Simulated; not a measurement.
# GdC3H9, r2SCAN: a self-consistent calculation at fixed positions

Program: an electronic-structure code (development build), plane waves with its own PAW datasets. The system is an isolated atom, molecule or cluster in a periodic box.

## Input

Lengths are in Å, energies in eV and positions fractional. Keys for the starting density, mixing and convergence are left out.

```yaml
crystal:
  lattice:
    - [12.288849, 0.0, 0.0]
    - [0.0, 15.156045, 0.0]
    - [0.0, 0.0, 15.057756]
  atoms:
    - { symbol: Gd, position: [0.476420434, 0.516661056, 0.512482784], spin: 7 }
    - { symbol: C, position: [0.454231421, 0.648861318, 0.624455099] }
    - { symbol: H, position: [0.541310071, 0.673964189, 0.632572824] }
    - { symbol: H, position: [0.396623452, 0.692780575, 0.598637918] }
    - { symbol: H, position: [0.434032354, 0.623237495, 0.690775224] }
    - { symbol: C, position: [0.529813952, 0.358167069, 0.567727017] }
    - { symbol: H, position: [0.6211011, 0.349472708, 0.563192412] }
    - { symbol: H, position: [0.506849464, 0.350983988, 0.635090735] }
    - { symbol: H, position: [0.498869274, 0.307219425, 0.526039881] }
    - { symbol: C, position: [0.438527044, 0.545519973, 0.341896026] }
    - { symbol: H, position: [0.516074593, 0.564115327, 0.309224776] }
    - { symbol: H, position: [0.406442568, 0.483548733, 0.31136336] }
    - { symbol: H, position: [0.3788989, 0.597434495, 0.337368118] }
kpoints:
  mp_grid: { grid: [1, 1, 1], shift: [0.0, 0.0, 0.0] }
magnetization:
  spin_polarized: true
scf:
  occupations: { method: fermi_dirac, width: 0.077 }
hamiltonian:
  pseudopotentials: { kind: paw }
  xc: r2scan
total_charge: 1
basis:
  ecutwfc: 500
```

## Result

- Free energy: -10238.4197 eV per cell, -787.5707 eV per atom (its zero depends on the PAW datasets)
- Energy extrapolated to zero smearing: -10238.3670 eV per cell
- Valence electrons: 38
- k-points at the start of the run: 1
- Spin: collinear
- Total spin moment of the cell: about 8.0 μB

Electrons near each atom are the smooth valence density's integral over a sphere (radii in Å: Gd 1.40, C 1.06, H 0.66). The spheres may overlap, only waves up to 11 Å⁻¹ are summed, and the values aren't ionic charges. The spin moments are the program's own, from other spheres that don't overlap.

| Atom | Electrons | Spin moment, μB |
|---|---|---|
| Gd 1 | 15.48 | 6.99 |
| C 2 | 4.29 | 0.05 |
| H 3 | 0.80 | 0.00 |
| H 4 | 0.91 | 0.00 |
| H 5 | 0.85 | 0.00 |
| C 6 | 4.34 | 0.03 |
| H 7 | 0.81 | 0.00 |
| H 8 | 0.90 | 0.00 |
| H 9 | 0.89 | 0.00 |
| C 10 | 4.27 | 0.05 |
| H 11 | 0.84 | 0.00 |
| H 12 | 0.83 | 0.00 |
| H 13 | 0.88 | 0.00 |

Long-wave Fourier components of the smooth valence density, as its integral over the cell times exp(-iG·r), in electrons:

| h k l | d, Å | Re | Im |
|---|---|---|---|
| 0 1 0 | 15.156 | -30.8 | 3.72 |
| 0 0 1 | 15.058 | -30.7 | 3.22 |
| 1 0 0 | 12.289 | -35.2 | -5.42 |
| 0 1 1 | 10.682 | 25.0 | -1.82 |
| 0 1 -1 | 10.682 | 25.3 | -1.28 |
| 1 1 0 | 9.545 | 32.2 | 1.61 |
| 1 -1 0 | 9.545 | 25.2 | 8.15 |
| 1 0 1 | 9.521 | 27.4 | 0.34 |
| 1 0 -1 | 9.521 | 30.0 | 6.89 |
| 1 1 1 | 8.062 | -24.7 | -0.57 |
| 1 1 -1 | 8.062 | -27.9 | -3.48 |
| 1 -1 1 | 8.062 | -19.8 | -5.06 |
| 1 -1 -1 | 8.062 | -22.3 | -4.37 |
| 0 2 0 | 7.578 | 15.9 | -6.36 |

This state isn't known to be the ground state.
